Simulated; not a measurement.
# P3Ag3Ca3, PBEsol: a self-consistent calculation at fixed positions

Program: an electronic-structure code (development build), plane waves with its own PAW datasets. The cell is a slab in vacuum. It was generated, and needn't be a real material.

## Input

Lengths are in Å, energies in eV and positions fractional. Keys for the starting density, mixing and convergence are left out.

```yaml
crystal:
  lattice:
    - [7.021792, 0.0, 0.0]
    - [-0.170942, 4.347369, 0.0]
    - [0.0, 0.0, 21.52302298]
  atoms:
    - { symbol: P, position: [0.443568, 0.973023, 0.49733384] }
    - { symbol: P, position: [0.973808, 0.980305, 0.57841481] }
    - { symbol: Ag, position: [0.832488, 0.99569, 0.46834478] }
    - { symbol: Ag, position: [0.362061, 0.943947, 0.60507406] }
    - { symbol: Ag, position: [0.212125, 0.988706, 0.39530858] }
    - { symbol: Ca, position: [0.695176, 0.540984, 0.55800358] }
    - { symbol: Ca, position: [0.120278, 0.492802, 0.51351054] }
    - { symbol: Ca, position: [0.528461, 0.520064, 0.39492594] }
    - { symbol: P, position: [0.950765, 0.509099, 0.39633925] }
kpoints:
  mp_grid: { grid: [3, 4, 1], shift: [0.0, 0.5, 0.0] }
magnetization:
  spin_polarized: false
scf:
  occupations: { method: fermi_dirac, width: 0.1395 }
  lower_state_search: "off"
hamiltonian:
  pseudopotentials: { kind: paw }
  xc: pbesol
efield:
  axis: 3
  dipole_correction: true
  amplitude: -0.108
basis:
  ecutwfc: 420
```

## Result

- Free energy: -30169.6496 eV per cell, -3352.1833 eV per atom (its zero depends on the PAW datasets)
- Energy extrapolated to zero smearing: -30169.5391 eV per cell
- Valence electrons: 102
- k-points at the start of the run: 6
- Spin: not polarised

Electrons near each atom are the smooth valence density's integral over a sphere (radii in Å: P 1.39, Ag 1.40, Ca 1.40). The spheres may overlap, only waves up to 11 Å⁻¹ are summed, and the values aren't ionic charges.

| Atom | Electrons |
|---|---|
| P 1 | 4.43 |
| P 2 | 4.41 |
| Ag 3 | 18.11 |
| Ag 4 | 18.01 |
| Ag 5 | 17.97 |
| Ca 6 | 8.48 |
| Ca 7 | 8.58 |
| Ca 8 | 8.36 |
| P 9 | 4.23 |

Long-wave Fourier components of the smooth valence density, as its integral over the cell times exp(-iG·r), in electrons:

| h k l | d, Å | Re | Im |
|---|---|---|---|
| 0 0 1 | 21.523 | -88.1 | -6.07 |
| 0 0 2 | 10.761 | 53.2 | 9.06 |
| 0 0 3 | 7.174 | -12.8 | -7.90 |
| 1 0 0 | 7.016 | 1.07 | -10.8 |
| 1 0 1 | 6.671 | -3.05 | -0.97 |
| 1 0 -1 | 6.671 | -2.54 | 12.8 |
| 1 0 2 | 5.878 | 7.11 | 17.0 |
| 1 0 -2 | 5.878 | 7.19 | -4.89 |
| 0 0 4 | 5.381 | -16.7 | 3.98 |
| 1 0 3 | 5.016 | -10.8 | -29.7 |
| 1 0 -3 | 5.016 | -13.2 | -7.88 |
| 0 1 0 | 4.347 | 27.3 | 10.4 |
| 0 0 5 | 4.305 | 26.7 | 0.01 |
| 1 0 4 | 4.270 | 11.6 | 33.0 |

This state isn't known to be the ground state.
